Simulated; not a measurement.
# Cs4Ga2As4, PBE: a self-consistent calculation at fixed positions

Program: an electronic-structure code (development build), plane waves with its own PAW datasets. The cell is a known structure type with other elements put in, at an estimated volume. It was generated, and needn't be a real material.

## Input

Lengths are in Å, energies in eV and positions fractional. Keys for the starting density, mixing and convergence are left out.

```yaml
crystal:
  lattice:
    - [0.0, 0.0, 6.373207]
    - [7.159931, -3.757909, 3.186604]
    - [7.159931, 3.757909, -3.186604]
  atoms:
    - { symbol: Cs, position: [0.3356, 0.0173, 0.6885] }
    - { symbol: Cs, position: [0.6644, 0.9827, 0.3115] }
    - { symbol: Cs, position: [0.1644, 0.6885, 0.0173] }
    - { symbol: Cs, position: [0.8356, 0.3115, 0.9827] }
    - { symbol: Ga, position: [0.25, 0.5, 0.5] }
    - { symbol: Ga, position: [0.75, 0.5, 0.5] }
    - { symbol: As, position: [0.3458, 0.7452, 0.4368] }
    - { symbol: As, position: [0.6542, 0.2548, 0.5632] }
    - { symbol: As, position: [0.1542, 0.4368, 0.7452] }
    - { symbol: As, position: [0.8458, 0.5632, 0.2548] }
kpoints:
  mp_grid: { grid: [4, 3, 3], shift: [0.5, 0.0, 0.0] }
magnetization:
  spin_polarized: false
scf:
  occupations: { method: cold, width: 0.2611 }
  lower_state_search: "off"
hamiltonian:
  pseudopotentials: { kind: paw }
  xc: pbe
basis:
  ecutwfc: 420
```

## Result

- Free energy: -49676.6864 eV per cell, -4967.6686 eV per atom (its zero depends on the PAW datasets)
- Energy extrapolated to zero smearing: -49676.6850 eV per cell
- Valence electrons: 122
- k-points at the start of the run: 12
- Spin: not polarised

Electrons near each atom are the smooth valence density's integral over a sphere (radii in Å: Cs 1.40, Ga 1.40, As 1.40). The spheres may overlap, only waves up to 11 Å⁻¹ are summed, and the values aren't ionic charges.

| Atom | Electrons |
|---|---|
| Cs 1 | 6.71 |
| Cs 2 | 6.71 |
| Cs 3 | 6.71 |
| Cs 4 | 6.71 |
| Ga 5 | 12.48 |
| Ga 6 | 12.48 |
| As 7 | 14.14 |
| As 8 | 14.14 |
| As 9 | 14.14 |
| As 10 | 14.14 |

Long-wave Fourier components of the smooth valence density, as its integral over the cell times exp(-iG·r), in electrons:

| h k l | d, Å | Re | Im |
|---|---|---|---|
| 0 1 1 | 7.160 | 39.3 | 0.00 |
| 0 0 1 | 6.655 | -41.5 | 0.00 |
| 0 1 0 | 6.655 | -41.5 | 0.00 |
| 0 1 2 | 4.029 | -25.7 | 0.00 |
| 0 2 1 | 4.029 | -25.7 | 0.00 |
| 1 0 -2 | 4.022 | -20.3 | 0.00 |
| 1 1 1 | 4.022 | -20.3 | 0.00 |
| 1 2 0 | 4.022 | 20.3 | 0.00 |
| 1 -1 -1 | 4.022 | 20.3 | 0.00 |
| 0 1 -1 | 3.758 | -4.74 | 0.00 |
| 0 2 2 | 3.580 | -23.6 | 0.00 |
| 0 0 2 | 3.327 | 14.4 | 0.00 |
| 0 2 0 | 3.327 | 14.4 | 0.00 |
| 2 1 -1 | 3.187 | 36.8 | 0.00 |

This state isn't known to be the ground state.
